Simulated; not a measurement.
# Sn3Co, PBE: a self-consistent calculation at fixed positions

Program: an electronic-structure code (development build), plane waves with its own PAW datasets. The cell is a known structure type with other elements put in, at an estimated volume. It was generated, and needn't be a real material.

## Input

Lengths are in Å, energies in eV and positions fractional. Keys for the starting density, mixing and convergence are left out.

```yaml
crystal:
  lattice:
    - [4.44074, 0.0, 0.0]
    - [0.0, 4.44074, 0.0]
    - [0.0, 0.0, 4.44074]
  atoms:
    - { symbol: Sn, position: [0.0, 0.5, 0.5] }
    - { symbol: Sn, position: [0.5, 0.0, 0.5] }
    - { symbol: Sn, position: [0.5, 0.5, 0.0] }
    - { symbol: Co, position: [0.0, 0.0, 0.0] }
kpoints:
  mp_grid: { grid: [4, 4, 4], shift: [0.0, 0.0, 0.0] }
magnetization:
  spin_polarized: false
scf:
  occupations: { method: gaussian, width: 0.0656 }
  lower_state_search: "off"
hamiltonian:
  pseudopotentials: { kind: paw }
  xc: pbe
basis:
  ecutwfc: 420
```

## Result

- Free energy: -23196.8204 eV per cell, -5799.2051 eV per atom (its zero depends on the PAW datasets)
- Energy extrapolated to zero smearing: -23196.8119 eV per cell
- Valence electrons: 59
- k-points at the start of the run: 10
- Spin: not polarised

Electrons near each atom are the smooth valence density's integral over a sphere (radii in Å: Sn 1.40, Co 1.39). The spheres may overlap, only waves up to 11 Å⁻¹ are summed, and the values aren't ionic charges.

| Atom | Electrons |
|---|---|
| Sn 1 | 12.27 |
| Sn 2 | 12.27 |
| Sn 3 | 12.27 |
| Co 4 | 16.15 |

Long-wave Fourier components of the smooth valence density, as its integral over the cell times exp(-iG·r), in electrons:

| h k l | d, Å | Re | Im |
|---|---|---|---|
| 0 0 1 | 4.441 | 4.12 | 0.00 |
| 0 1 0 | 4.441 | 4.12 | 0.00 |
| 1 0 0 | 4.441 | 4.12 | 0.00 |
| 0 1 1 | 3.140 | 4.43 | 0.00 |
| 0 1 -1 | 3.140 | 4.43 | 0.00 |
| 1 0 1 | 3.140 | 4.43 | 0.00 |
| 1 0 -1 | 3.140 | 4.43 | 0.00 |
| 1 1 0 | 3.140 | 4.43 | 0.00 |
| 1 -1 0 | 3.140 | 4.43 | 0.00 |
| 1 1 1 | 2.564 | 32.5 | 0.00 |
| 1 1 -1 | 2.564 | 32.5 | 0.00 |
| 1 -1 1 | 2.564 | 32.5 | 0.00 |
| 1 -1 -1 | 2.564 | 32.5 | 0.00 |
| 0 0 2 | 2.220 | 28.3 | 0.00 |

This state isn't known to be the ground state.
